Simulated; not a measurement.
# O6Cu3CeSr2, a composed functional +U: a self-consistent calculation at fixed positions

Program: an electronic-structure code (development build), plane waves with its own PAW datasets. The cell is a known structure type with other elements put in, then strained and with its atoms displaced. It was generated, and needn't be a real material.

## Input

Lengths are in Å, energies in eV and positions fractional. Keys for the starting density, mixing and convergence are left out.

```yaml
crystal:
  lattice:
    - [3.751938, 0.000793, -0.009712]
    - [0.000793, 3.763122, 0.017079]
    - [-0.029949, 0.052667, 11.437168]
  atoms:
    - { symbol: O, position: [0.99045, 0.01326, 0.155031] }
    - { symbol: O, position: [0.006414, 0.9683, 0.84224] }
    - { symbol: Cu, position: [0.93768, 0.99713, 0.350825] }
    - { symbol: Cu, position: [0.029247, 0.985695, 0.645649] }
    - { symbol: Ce, position: [0.547466, 0.471366, 0.493862] }
    - { symbol: Sr, position: [0.459154, 0.488408, 0.187266] }
    - { symbol: Sr, position: [0.483144, 0.543018, 0.804442] }
    - { symbol: Cu, position: [0.02644, 0.055791, 0.006487] }
    - { symbol: O, position: [0.942841, 0.502472, 0.358646] }
    - { symbol: O, position: [0.477382, 0.973609, 0.381404] }
    - { symbol: O, position: [0.930272, 0.536824, 0.62097] }
    - { symbol: O, position: [0.529433, 0.978457, 0.60706] }
kpoints:
  mp_grid: { grid: [5, 5, 2], shift: [0.5, 0.5, 0.0] }
magnetization:
  spin_polarized: false
scf:
  occupations: { method: fermi_dirac, width: 0.0408 }
hamiltonian:
  pseudopotentials: { kind: paw }
  xc: { exchange: { pbe: 0.46, slater: 0.54 }, correlation: pbe }
  hubbard:
    projectors: all-electron-ortho-atomic
    sites:
      - { species: Ce, l: f, u_eff: 5.85 }
      - { species: Cu, l: d, u_eff: 1.84 }
basis:
  ecutwfc: 420
```

## Result

- Free energy: -36431.9747 eV per cell, -3035.9979 eV per atom (its zero depends on the PAW datasets)
- Energy extrapolated to zero smearing: -36431.9655 eV per cell
- Valence electrons: 125
- k-points at the start of the run: 26
- Spin: not polarised

Electrons near each atom are the smooth valence density's integral over a sphere (radii in Å: O 0.95, Cu 1.40, Ce 1.40, Sr 1.40). The spheres may overlap, only waves up to 11 Å⁻¹ are summed, and the values aren't ionic charges.

| Atom | Electrons |
|---|---|
| O 1 | 5.67 |
| O 2 | 5.57 |
| Cu 3 | 19.85 |
| Cu 4 | 19.68 |
| Ce 5 | 9.71 |
| Sr 6 | 8.07 |
| Sr 7 | 8.07 |
| Cu 8 | 19.28 |
| O 9 | 5.75 |
| O 10 | 5.76 |
| O 11 | 5.79 |
| O 12 | 5.74 |

Eigenvalues of the Hubbard occupation matrices (for one spin):

- Cu 3 3d: 0.84 0.95 0.98 0.99 0.99
- Cu 4 3d: 0.87 0.95 0.98 0.99 0.99
- Ce 5 4f: 0.03 0.03 0.04 0.04 0.06 0.07 0.10
- Cu 8 3d: 0.84 0.99 0.99 1.00 1.00

Long-wave Fourier components of the smooth valence density, as its integral over the cell times exp(-iG·r), in electrons:

| h k l | d, Å | Re | Im |
|---|---|---|---|
| 0 0 1 | 11.437 | -18.5 | -2.03 |
| 0 0 2 | 5.718 | 1.61 | -1.60 |
| 0 0 3 | 3.812 | 31.7 | -0.67 |
| 0 1 0 | 3.763 | 39.0 | -0.42 |
| 1 0 0 | 3.752 | 37.9 | 4.46 |
| 0 1 1 | 3.584 | -2.29 | -6.92 |
| 1 0 -1 | 3.571 | 0.41 | -9.32 |
| 0 1 -1 | 3.565 | 7.04 | -6.36 |
| 1 0 1 | 3.559 | 11.4 | -9.83 |
| 0 1 2 | 3.157 | 5.85 | -8.40 |
| 1 0 -2 | 3.144 | 10.3 | 1.56 |
| 0 1 -2 | 3.130 | 7.42 | -5.87 |
| 1 0 2 | 3.130 | -2.97 | -3.29 |
| 0 0 4 | 2.859 | -27.6 | -6.22 |

This state isn't known to be the ground state.
